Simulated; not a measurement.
# Si10Sr6, RPBE: a self-consistent calculation at fixed positions

Program: an electronic-structure code (development build), plane waves with its own PAW datasets. The cell is a known structure type with other elements put in, at an estimated volume. It was generated, and needn't be a real material.

## Input

Lengths are in Å, energies in eV and positions fractional. Keys for the starting density, mixing and convergence are left out.

```yaml
crystal:
  lattice:
    - [4.866243, 3.924641, 0.0]
    - [4.866243, -3.924641, 0.0]
    - [0.0, 0.0, -9.991162]
  atoms:
    - { symbol: Si, position: [0.5429, 0.4571, 0.75] }
    - { symbol: Si, position: [0.4571, 0.5429, 0.25] }
    - { symbol: Si, position: [0.1864, 0.8136, 0.44645] }
    - { symbol: Si, position: [0.8136, 0.1864, 0.94645] }
    - { symbol: Si, position: [0.8136, 0.1864, 0.55355] }
    - { symbol: Si, position: [0.1864, 0.8136, 0.05355] }
    - { symbol: Sr, position: [0.1479, 0.8521, 0.75] }
    - { symbol: Sr, position: [0.8521, 0.1479, 0.25] }
    - { symbol: Sr, position: [0.70256, 0.70256, 0.0] }
    - { symbol: Sr, position: [0.29744, 0.29744, 0.5] }
    - { symbol: Sr, position: [0.29744, 0.29744, 0.0] }
    - { symbol: Sr, position: [0.70256, 0.70256, 0.5] }
    - { symbol: Si, position: [0.59224, 0.0103, 0.75] }
    - { symbol: Si, position: [0.40776, 0.9897, 0.25] }
    - { symbol: Si, position: [0.0103, 0.59224, 0.25] }
    - { symbol: Si, position: [0.9897, 0.40776, 0.75] }
kpoints:
  mp_grid: { grid: [3, 3, 2], shift: [0.0, 0.0, 0.5] }
magnetization:
  spin_polarized: false
scf:
  occupations: { method: fermi_dirac }
  lower_state_search: "off"
hamiltonian:
  pseudopotentials: { kind: paw }
  xc: rpbe
basis:
  ecutwfc: 420
```

## Result

- Free energy: -27698.1451 eV per cell, -1731.1341 eV per atom (its zero depends on the PAW datasets)
- Energy extrapolated to zero smearing: -27698.0336 eV per cell
- Valence electrons: 100
- k-points at the start of the run: 4
- Spin: not polarised

Electrons near each atom are the smooth valence density's integral over a sphere (radii in Å: Si 1.40, Sr 1.40). The spheres may overlap, only waves up to 11 Å⁻¹ are summed, and the values aren't ionic charges.

| Atom | Electrons |
|---|---|
| Si 1 | 3.09 |
| Si 2 | 3.09 |
| Si 3 | 3.08 |
| Si 4 | 3.08 |
| Si 5 | 3.08 |
| Si 6 | 3.08 |
| Sr 7 | 8.14 |
| Sr 8 | 8.14 |
| Sr 9 | 8.11 |
| Sr 10 | 8.11 |
| Sr 11 | 8.11 |
| Sr 12 | 8.11 |
| Si 13 | 3.09 |
| Si 14 | 3.09 |
| Si 15 | 3.09 |
| Si 16 | 3.09 |

Long-wave Fourier components of the smooth valence density, as its integral over the cell times exp(-iG·r), in electrons:

| h k l | d, Å | Re | Im |
|---|---|---|---|
| 0 1 1 | 5.212 | -4.01 | 0.00 |
| 0 1 -1 | 5.212 | 4.01 | 0.00 |
| 1 0 1 | 5.212 | 4.01 | 0.00 |
| 1 0 -1 | 5.212 | -4.01 | 0.00 |
| 0 0 2 | 4.996 | 7.00 | 0.00 |
| 1 1 0 | 4.866 | -2.17 | 0.00 |
| 1 -1 0 | 3.925 | 12.1 | 0.00 |
| 0 1 2 | 3.867 | -9.01 | 0.00 |
| 0 1 -2 | 3.867 | -9.01 | 0.00 |
| 1 0 2 | 3.867 | -9.01 | 0.00 |
| 1 0 -2 | 3.867 | -9.01 | 0.00 |
| 1 -1 1 | 3.653 | 7.61 | 0.00 |
| 1 -1 -1 | 3.653 | -7.61 | 0.00 |
| 1 1 2 | 3.486 | -22.0 | 0.00 |

This state isn't known to be the ground state.
